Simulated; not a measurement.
# Ge2Au2Sr, PBE: a self-consistent calculation at fixed positions

Program: an electronic-structure code (development build), plane waves with its own PAW datasets. The cell is a known structure type with other elements put in, then strained and with its atoms displaced. It was generated, and needn't be a real material.

## Input

Lengths are in Å, energies in eV and positions fractional. Keys for the starting density, mixing and convergence are left out.

```yaml
crystal:
  lattice:
    - [-0.160843, 4.440824, -0.01301]
    - [4.402514, -0.160843, -0.081026]
    - [2.217771, 2.155554, -5.319096]
  atoms:
    - { symbol: Ge, position: [0.419065, 0.406554, 0.217302] }
    - { symbol: Ge, position: [0.592477, 0.626052, 0.794502] }
    - { symbol: Au, position: [0.683833, 0.27549, 0.532978] }
    - { symbol: Au, position: [0.262053, 0.797215, 0.506709] }
    - { symbol: Sr, position: [0.985279, 0.987671, 0.024986] }
kpoints:
  mp_grid: { grid: [5, 5, 4], shift: [0.0, 0.5, 0.5] }
magnetization:
  spin_polarized: false
scf:
  occupations: { method: fermi_dirac }
  lower_state_search: "off"
hamiltonian:
  pseudopotentials: { kind: paw }
  xc: pbe
basis:
  ecutwfc: 420
```

## Result

- Free energy: -38434.4833 eV per cell, -7686.8967 eV per atom (its zero depends on the PAW datasets)
- Energy extrapolated to zero smearing: -38434.4571 eV per cell
- Valence electrons: 76
- k-points at the start of the run: 50
- Spin: not polarised

Electrons near each atom are the smooth valence density's integral over a sphere (radii in Å: Ge 1.40, Au 1.40, Sr 1.40). The spheres may overlap, only waves up to 11 Å⁻¹ are summed, and the values aren't ionic charges.

| Atom | Electrons |
|---|---|
| Ge 1 | 13.26 |
| Ge 2 | 13.24 |
| Au 3 | 17.98 |
| Au 4 | 17.94 |
| Sr 5 | 8.09 |

Long-wave Fourier components of the smooth valence density, as its integral over the cell times exp(-iG·r), in electrons:

| h k l | d, Å | Re | Im |
|---|---|---|---|
| 0 0 1 | 5.269 | -18.6 | 2.60 |
| 0 1 1 | 4.108 | -11.2 | 1.89 |
| 1 0 1 | 4.097 | -4.94 | 0.98 |
| 1 0 0 | 4.074 | -19.9 | 0.07 |
| 0 1 0 | 4.001 | -9.04 | 1.80 |
| 1 -1 0 | 3.240 | 2.33 | -8.17 |
| 1 1 1 | 3.012 | 1.04 | 0.87 |
| 0 1 2 | 2.794 | 9.19 | -1.27 |
| 1 -1 -1 | 2.787 | 29.4 | 12.0 |
| 1 0 2 | 2.764 | 11.7 | -1.80 |
| 1 0 -1 | 2.742 | 16.0 | 3.04 |
| 1 -1 1 | 2.733 | 26.4 | 5.25 |
| 0 1 -1 | 2.695 | 8.45 | 0.75 |
| 1 1 2 | 2.650 | 26.0 | -7.34 |

This state isn't known to be the ground state.
